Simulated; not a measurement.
# C2B4Nd4, r2SCAN: a self-consistent calculation at fixed positions

Program: an electronic-structure code (development build), plane waves with its own PAW datasets. The cell is a known structure type with other elements put in, then strained and with its atoms displaced. It was generated, and needn't be a real material.

## Input

Lengths are in Å, energies in eV and positions fractional. Keys for the starting density, mixing and convergence are left out.

```yaml
crystal:
  lattice:
    - [4.869354, 0.024588, -0.040593]
    - [0.024588, 4.895091, 0.037979]
    - [-0.069689, 0.065201, 8.365137]
  atoms:
    - { symbol: C, position: [0.985405, 0.495381, 0.222331] }
    - { symbol: C, position: [0.484343, 0.974182, 0.771611] }
    - { symbol: B, position: [0.247794, 0.486263, 0.073772] }
    - { symbol: B, position: [0.498317, 0.775354, 0.952527] }
    - { symbol: B, position: [0.756459, 0.510725, 0.064776] }
    - { symbol: B, position: [0.506878, 0.221275, 0.943536] }
    - { symbol: Nd, position: [0.030667, 0.994927, 0.495594] }
    - { symbol: Nd, position: [0.518713, 0.500922, 0.514783] }
    - { symbol: Nd, position: [0.515724, 0.967883, 0.225508] }
    - { symbol: Nd, position: [0.971582, 0.481398, 0.785021] }
kpoints:
  mp_grid: { grid: [4, 4, 2], shift: [0.5, 0.5, 0.0] }
magnetization:
  spin_polarized: false
scf:
  occupations: { method: fermi_dirac }
  lower_state_search: standard
hamiltonian:
  pseudopotentials: { kind: paw }
  xc: r2scan
basis:
  ecutwfc: 500
```

## Result

- Free energy: -30491.7187 eV per cell, -3049.1719 eV per atom (its zero depends on the PAW datasets)
- Energy extrapolated to zero smearing: -30491.1469 eV per cell
- Valence electrons: 76
- k-points at the start of the run: 16
- Spin: not polarised

Electrons near each atom are the smooth valence density's integral over a sphere (radii in Å: C 1.06, B 1.15, Nd 1.40). The spheres may overlap, only waves up to 11 Å⁻¹ are summed, and the values aren't ionic charges.

| Atom | Electrons |
|---|---|
| C 1 | 3.51 |
| C 2 | 3.42 |
| B 3 | 2.55 |
| B 4 | 2.68 |
| B 5 | 2.73 |
| B 6 | 2.53 |
| Nd 7 | 11.61 |
| Nd 8 | 11.63 |
| Nd 9 | 11.65 |
| Nd 10 | 11.60 |

Long-wave Fourier components of the smooth valence density, as its integral over the cell times exp(-iG·r), in electrons:

| h k l | d, Å | Re | Im |
|---|---|---|---|
| 0 0 1 | 8.364 | -8.99 | 0.13 |
| 0 1 0 | 4.894 | -3.83 | 1.68 |
| 1 0 0 | 4.869 | -4.52 | 2.14 |
| 0 1 1 | 4.253 | -1.35 | -11.2 |
| 1 0 -1 | 4.239 | -2.56 | -8.02 |
| 0 1 -1 | 4.196 | -6.10 | 10.6 |
| 0 0 2 | 4.182 | 1.37 | -1.00 |
| 1 0 1 | 4.177 | -3.39 | 10.5 |
| 1 1 0 | 3.470 | -6.20 | -6.36 |
| 1 -1 0 | 3.434 | -6.05 | -0.74 |
| 1 1 -1 | 3.206 | -19.5 | 0.36 |
| 0 1 2 | 3.204 | -0.91 | 0.00 |
| 1 1 1 | 3.204 | -16.1 | 2.13 |
| 1 -1 -1 | 3.203 | -19.8 | 2.55 |

This state isn't known to be the ground state.
